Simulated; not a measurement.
# Ge6Lu10, PBE: a self-consistent calculation at fixed positions

Program: an electronic-structure code (development build), plane waves with its own PAW datasets. The cell is a known structure type with other elements put in, then strained and with its atoms displaced. It was generated, and needn't be a real material.

## Input

Lengths are in Å, energies in eV and positions fractional. Keys for the starting density, mixing and convergence are left out.

```yaml
crystal:
  lattice:
    - [8.218883, -0.000205, -0.000485]
    - [-4.109619, 7.126057, 0.003609]
    - [-0.000363, 0.002912, 6.157685]
  atoms:
    - { symbol: Ge, position: [0.599085, 0.990794, 0.257676] }
    - { symbol: Ge, position: [0.608862, 0.602423, 0.757017] }
    - { symbol: Ge, position: [0.993824, 0.61018, 0.2563] }
    - { symbol: Ge, position: [0.374217, 0.972626, 0.752203] }
    - { symbol: Ge, position: [0.393835, 0.420416, 0.264119] }
    - { symbol: Ge, position: [0.996303, 0.393534, 0.730602] }
    - { symbol: Lu, position: [0.238741, 0.985781, 0.251383] }
    - { symbol: Lu, position: [0.251053, 0.252551, 0.743558] }
    - { symbol: Lu, position: [0.027075, 0.255578, 0.255985] }
    - { symbol: Lu, position: [0.745486, 0.007917, 0.76423] }
    - { symbol: Lu, position: [0.716237, 0.724223, 0.230295] }
    - { symbol: Lu, position: [0.986859, 0.757057, 0.762782] }
    - { symbol: Lu, position: [0.662411, 0.331925, 0.995096] }
    - { symbol: Lu, position: [0.334232, 0.678128, 0.514656] }
    - { symbol: Lu, position: [0.328298, 0.662198, 0.008843] }
    - { symbol: Lu, position: [0.645987, 0.332471, 0.519976] }
kpoints:
  mp_grid: { grid: [3, 3, 3], shift: [0.0, 0.5, 0.0] }
magnetization:
  spin_polarized: false
scf:
  occupations: { method: fermi_dirac }
  lower_state_search: "off"
hamiltonian:
  pseudopotentials: { kind: paw }
  xc: pbe
basis:
  ecutwfc: 420
```

## Result

- Free energy: -173104.9493 eV per cell, -10819.0593 eV per atom (its zero depends on the PAW datasets)
- Energy extrapolated to zero smearing: -173104.7888 eV per cell
- Valence electrons: 334
- k-points at the start of the run: 14
- Spin: not polarised

Electrons near each atom are the smooth valence density's integral over a sphere (radii in Å: Ge 1.40, Lu 1.40). The spheres may overlap, only waves up to 11 Å⁻¹ are summed, and the values aren't ionic charges.

| Atom | Electrons |
|---|---|
| Ge 1 | 13.08 |
| Ge 2 | 13.21 |
| Ge 3 | 13.10 |
| Ge 4 | 13.18 |
| Ge 5 | 13.29 |
| Ge 6 | 13.09 |
| Lu 7 | 22.86 |
| Lu 8 | 22.86 |
| Lu 9 | 22.87 |
| Lu 10 | 22.82 |
| Lu 11 | 22.96 |
| Lu 12 | 22.89 |
| Lu 13 | 22.97 |
| Lu 14 | 23.05 |
| Lu 15 | 23.02 |
| Lu 16 | 22.99 |

Long-wave Fourier components of the smooth valence density, as its integral over the cell times exp(-iG·r), in electrons:

| h k l | d, Å | Re | Im |
|---|---|---|---|
| 0 1 0 | 7.126 | -19.0 | 5.72 |
| 1 -1 0 | 7.120 | -9.59 | 0.39 |
| 1 0 0 | 7.120 | -20.9 | -5.41 |
| 0 0 1 | 6.158 | 1.81 | 4.30 |
| 0 1 1 | 4.661 | 6.54 | 9.48 |
| 1 -1 -1 | 4.659 | -2.72 | 4.01 |
| 1 0 1 | 4.658 | -5.51 | 8.40 |
| 0 1 -1 | 4.657 | -4.34 | 2.60 |
| 1 0 -1 | 4.657 | 8.50 | 5.79 |
| 1 -1 1 | 4.656 | 6.75 | -3.84 |
| 1 -2 0 | 4.113 | -1.44 | 3.78 |
| 1 1 0 | 4.113 | 13.4 | -7.33 |
| 2 -1 0 | 4.109 | 16.0 | 1.61 |
| 0 2 0 | 3.563 | -42.4 | 3.33 |

This state isn't known to be the ground state.
